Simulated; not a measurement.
# RhBi3, r2SCAN: a self-consistent calculation at fixed positions

Program: an electronic-structure code (development build), plane waves with its own PAW datasets. The cell is a known structure type with other elements put in, then strained and with its atoms displaced. It was generated, and needn't be a real material.

## Input

Lengths are in Å, energies in eV and positions fractional. Keys for the starting density, mixing and convergence are left out.

```yaml
crystal:
  lattice:
    - [4.640502, -0.07796, 0.040496]
    - [-0.07796, 4.36825, -0.181089]
    - [0.040496, -0.181089, 4.571015]
  atoms:
    - { symbol: Rh, position: [0.053266, 0.960558, 0.939764] }
    - { symbol: Bi, position: [0.025734, 0.516658, 0.508515] }
    - { symbol: Bi, position: [0.473668, 0.020121, 0.49786] }
    - { symbol: Bi, position: [0.448244, 0.507013, 0.969597] }
kpoints:
  mp_grid: { grid: [4, 4, 4], shift: [0.0, 0.5, 0.0] }
magnetization:
  spin_polarized: false
scf:
  occupations: { method: fermi_dirac }
  lower_state_search: "off"
hamiltonian:
  pseudopotentials: { kind: paw }
  xc: r2scan
basis:
  ecutwfc: 500
```

## Result

- Free energy: -43646.0800 eV per cell, -10911.5200 eV per atom (its zero depends on the PAW datasets)
- Energy extrapolated to zero smearing: -43646.0534 eV per cell
- Valence electrons: 62
- k-points at the start of the run: 32
- Spin: not polarised

Electrons near each atom are the smooth valence density's integral over a sphere (radii in Å: Rh 1.40, Bi 1.40). The spheres may overlap, only waves up to 11 Å⁻¹ are summed, and the values aren't ionic charges.

| Atom | Electrons |
|---|---|
| Rh 1 | 16.27 |
| Bi 2 | 13.00 |
| Bi 3 | 12.97 |
| Bi 4 | 12.99 |

Long-wave Fourier components of the smooth valence density, as its integral over the cell times exp(-iG·r), in electrons:

| h k l | d, Å | Re | Im |
|---|---|---|---|
| 1 0 0 | 4.638 | 2.64 | -11.8 |
| 0 0 1 | 4.559 | 1.67 | 7.66 |
| 0 1 0 | 4.356 | 2.42 | 3.59 |
| 0 1 -1 | 3.284 | 3.13 | 1.26 |
| 1 0 1 | 3.277 | 4.07 | -0.39 |
| 1 -1 0 | 3.230 | 0.81 | -5.28 |
| 1 0 -1 | 3.227 | 0.12 | -6.49 |
| 1 1 0 | 3.123 | 2.83 | 3.13 |
| 0 1 1 | 3.030 | 0.82 | 4.96 |
| 1 -1 1 | 2.728 | 29.4 | 3.05 |
| 1 1 -1 | 2.635 | 28.6 | -5.01 |
| 1 -1 -1 | 2.552 | 24.3 | -4.82 |
| 1 1 1 | 2.522 | 26.8 | 3.87 |
| 2 0 0 | 2.319 | 21.6 | -1.74 |

This state isn't known to be the ground state.
